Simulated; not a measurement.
# CoMnO2, HSE06: a self-consistent calculation at fixed positions

Program: an electronic-structure code (development build), plane waves with its own PAW datasets. The cell is a known structure type with other elements put in, at an estimated volume. It was generated, and needn't be a real material.

## Input

Lengths are in Å, energies in eV and positions fractional. Keys for the starting density, mixing and convergence are left out.

```yaml
crystal:
  lattice:
    - [0.0, 2.866055, 0.0]
    - [2.747796, -1.433028, 0.0]
    - [1.47746, 0.0, -5.672037]
  atoms:
    - { symbol: Co, position: [0.5, 0.0, 0.5] }
    - { symbol: Mn, position: [0.0, 0.0, 0.0] }
    - { symbol: O, position: [0.416, 0.832, 0.857] }
    - { symbol: O, position: [0.584, 0.168, 0.143] }
kpoints:
  mp_grid: { grid: [5, 5, 2], shift: [0, 0, 0] }
magnetization:
  spin_polarized: false
scf:
  occupations: { method: cold, width: 0.2736 }
hamiltonian:
  pseudopotentials: { kind: paw }
  xc: hse06
basis:
  ecutwfc: 420
```

## Result

The hybrid ran on the mesh above. Its free energy and density were then corrected to a 7×7×3 mesh, by adding the change that a PBE run showed between the two meshes.

- Free energy: -10151.3669 eV per cell, -2537.8417 eV per atom (its zero depends on the PAW datasets)
- Valence electrons: 44
- k-points at the start of the run: 18
- Spin: not polarised

Electrons near each atom are the smooth valence density's integral over a sphere (radii in Å: Co 1.39, Mn 1.40, O 0.95). The spheres may overlap, only waves up to 11 Å⁻¹ are summed, and the values aren't ionic charges.

| Atom | Electrons |
|---|---|
| Co 1 | 16.30 |
| Mn 2 | 16.40 |
| O 3 | 5.89 |
| O 4 | 5.89 |

Long-wave Fourier components of the smooth valence density, as its integral over the cell times exp(-iG·r), in electrons:

| h k l | d, Å | Re | Im |
|---|---|---|---|
| 0 0 1 | 5.672 | 4.72 | 0.00 |
| 0 0 2 | 2.836 | 20.3 | 0.00 |
| 0 1 1 | 2.681 | -5.43 | 0.00 |
| 0 1 0 | 2.659 | 25.3 | 0.00 |
| 1 0 0 | 2.523 | -9.03 | 0.00 |
| 1 -1 0 | 2.523 | -9.03 | 0.00 |
| 1 0 1 | 2.415 | 18.7 | 0.00 |
| 1 -1 -1 | 2.415 | 18.7 | 0.00 |
| 0 1 2 | 2.242 | 12.2 | 0.00 |
| 1 0 -1 | 2.209 | 12.2 | 0.00 |
| 1 -1 1 | 2.209 | 12.2 | 0.00 |
| 0 1 -1 | 2.204 | 4.51 | 0.00 |
| 1 0 2 | 2.008 | 2.06 | 0.00 |
| 1 -1 -2 | 2.008 | 2.06 | 0.00 |

This state isn't known to be the ground state.
